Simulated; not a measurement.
# Ga8Ni2Ho2B, BLYP: a self-consistent calculation at fixed positions

Program: an electronic-structure code (development build), plane waves with its own PAW datasets. The cell is a crystal's, with a point defect. It was generated, and needn't be a real material.

## Input

Lengths are in Å, energies in eV and positions fractional. Keys for the starting density, mixing and convergence are left out.

```yaml
crystal:
  lattice:
    - [4.186479, -0.004269, -0.022049]
    - [2.101224, -7.730861, -0.029814]
    - [0.035605, -0.016224, -6.793749]
  atoms:
    - { symbol: Ga, position: [0.486164, 0.993071, 0.998622] }
    - { symbol: Ga, position: [0.497007, 0.999878, 0.494336] }
    - { symbol: Ga, position: [0.309789, 0.408764, 0.957319] }
    - { symbol: Ga, position: [0.733227, 0.639782, 0.43464] }
    - { symbol: Ga, position: [0.68402, 0.630851, 0.036787] }
    - { symbol: Ga, position: [0.311092, 0.358865, 0.567165] }
    - { symbol: Ni, position: [0.769649, 0.497767, 0.735806] }
    - { symbol: Ni, position: [0.220318, 0.54806, 0.238035] }
    - { symbol: Ho, position: [0.166271, 0.753755, 0.779948] }
    - { symbol: Ho, position: [0.883093, 0.230525, 0.219718] }
    - { symbol: Ga, position: [0.929899, 0.152681, 0.763113] }
    - { symbol: Ga, position: [0.059374, 0.856078, 0.238322] }
    - { symbol: B, position: [0.352604, 0.819337, 0.437384] }
kpoints:
  mp_grid: { grid: [5, 3, 3], shift: [0.0, 0.5, 0.0] }
magnetization:
  spin_polarized: false
scf:
  occupations: { method: fermi_dirac }
  lower_state_search: "off"
hamiltonian:
  pseudopotentials: { kind: paw }
  xc: blyp
basis:
  ecutwfc: 420
```

## Result

- Free energy: -64874.1666 eV per cell, -4990.3205 eV per atom (its zero depends on the PAW datasets)
- Energy extrapolated to zero smearing: -64873.4825 eV per cell
- Valence electrons: 185
- k-points at the start of the run: 23
- Spin: not polarised

Electrons near each atom are the smooth valence density's integral over a sphere (radii in Å: Ga 1.40, Ni 1.38, Ho 1.40, B 1.15). The spheres may overlap, only waves up to 11 Å⁻¹ are summed, and the values aren't ionic charges.

| Atom | Electrons |
|---|---|
| Ga 1 | 11.97 |
| Ga 2 | 12.41 |
| Ga 3 | 12.33 |
| Ga 4 | 12.57 |
| Ga 5 | 12.34 |
| Ga 6 | 12.03 |
| Ni 7 | 17.91 |
| Ni 8 | 17.92 |
| Ho 9 | 19.10 |
| Ho 10 | 18.97 |
| Ga 11 | 11.94 |
| Ga 12 | 12.52 |
| B 13 | 3.59 |

Long-wave Fourier components of the smooth valence density, as its integral over the cell times exp(-iG·r), in electrons:

| h k l | d, Å | Re | Im |
|---|---|---|---|
| 0 1 0 | 7.729 | -24.8 | 9.87 |
| 0 0 1 | 6.793 | 7.65 | -0.77 |
| 0 1 1 | 5.115 | -2.69 | -3.51 |
| 0 1 -1 | 5.090 | -2.53 | 5.32 |
| 1 1 0 | 4.043 | 6.07 | -3.74 |
| 1 0 0 | 4.039 | 8.69 | -4.62 |
| 0 2 0 | 3.864 | 9.44 | -9.40 |
| 1 1 1 | 3.492 | 21.1 | 1.13 |
| 1 0 1 | 3.485 | 0.55 | -7.99 |
| 1 0 -1 | 3.458 | 5.44 | 2.29 |
| 1 1 -1 | 3.457 | -0.26 | 1.65 |
| 0 0 2 | 3.397 | -24.2 | -2.05 |
| 0 2 1 | 3.366 | -4.61 | -0.17 |
| 0 2 -1 | 3.352 | 7.17 | -4.89 |

This state isn't known to be the ground state.
